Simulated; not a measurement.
# Pd2ScGe, PBEsol: a self-consistent calculation at fixed positions

Program: an electronic-structure code (development build), plane waves with its own PAW datasets. The cell is a known structure type with other elements put in, then strained and with its atoms displaced. It was generated, and needn't be a real material.

## Input

Lengths are in Å, energies in eV and positions fractional. Keys for the starting density, mixing and convergence are left out.

```yaml
crystal:
  lattice:
    - [0.092898, 3.196548, 3.067786]
    - [3.218727, 0.069767, 3.090917]
    - [3.2774, 3.278352, 0.011094]
  atoms:
    - { symbol: Pd, position: [0.228517, 0.306328, 0.246422] }
    - { symbol: Pd, position: [0.751291, 0.800004, 0.724454] }
    - { symbol: Sc, position: [0.457996, 0.503134, 0.486089] }
    - { symbol: Ge, position: [0.005516, 0.005186, 0.006036] }
kpoints:
  mp_grid: { grid: [5, 5, 5], shift: [0.0, 0.0, 0.0] }
magnetization:
  spin_polarized: false
scf:
  occupations: { method: fermi_dirac, width: 0.1328 }
  lower_state_search: "off"
hamiltonian:
  pseudopotentials: { kind: paw }
  xc: pbesol
basis:
  ecutwfc: 420
```

## Result

- Free energy: -20181.0661 eV per cell, -5045.2665 eV per atom (its zero depends on the PAW datasets)
- Energy extrapolated to zero smearing: -20181.0081 eV per cell
- Valence electrons: 61
- k-points at the start of the run: 63
- Spin: not polarised

Electrons near each atom are the smooth valence density's integral over a sphere (radii in Å: Pd 1.40, Sc 1.40, Ge 1.40). The spheres may overlap, only waves up to 11 Å⁻¹ are summed, and the values aren't ionic charges.

| Atom | Electrons |
|---|---|
| Pd 1 | 17.45 |
| Pd 2 | 17.45 |
| Sc 3 | 9.87 |
| Ge 4 | 13.07 |

Long-wave Fourier components of the smooth valence density, as its integral over the cell times exp(-iG·r), in electrons:

| h k l | d, Å | Re | Im |
|---|---|---|---|
| 1 1 1 | 3.710 | 4.15 | -3.66 |
| 0 0 1 | 3.692 | 1.50 | -1.22 |
| 0 1 0 | 3.607 | 2.83 | -0.06 |
| 1 0 0 | 3.571 | 5.47 | -2.14 |
| 1 0 1 | 3.200 | -7.95 | -2.20 |
| 0 1 1 | 3.199 | -7.01 | 5.65 |
| 1 1 0 | 3.074 | -6.84 | 7.31 |
| 1 1 2 | 2.318 | 30.4 | -0.75 |
| 1 2 1 | 2.229 | 27.2 | -8.10 |
| 0 1 -1 | 2.221 | 28.0 | -7.53 |
| 2 1 1 | 2.212 | 28.4 | -0.49 |
| 1 -1 0 | 2.211 | 27.8 | 7.82 |
| 1 0 -1 | 2.204 | 29.1 | 0.35 |
| 1 2 2 | 1.952 | 2.01 | -2.14 |

This state isn't known to be the ground state.
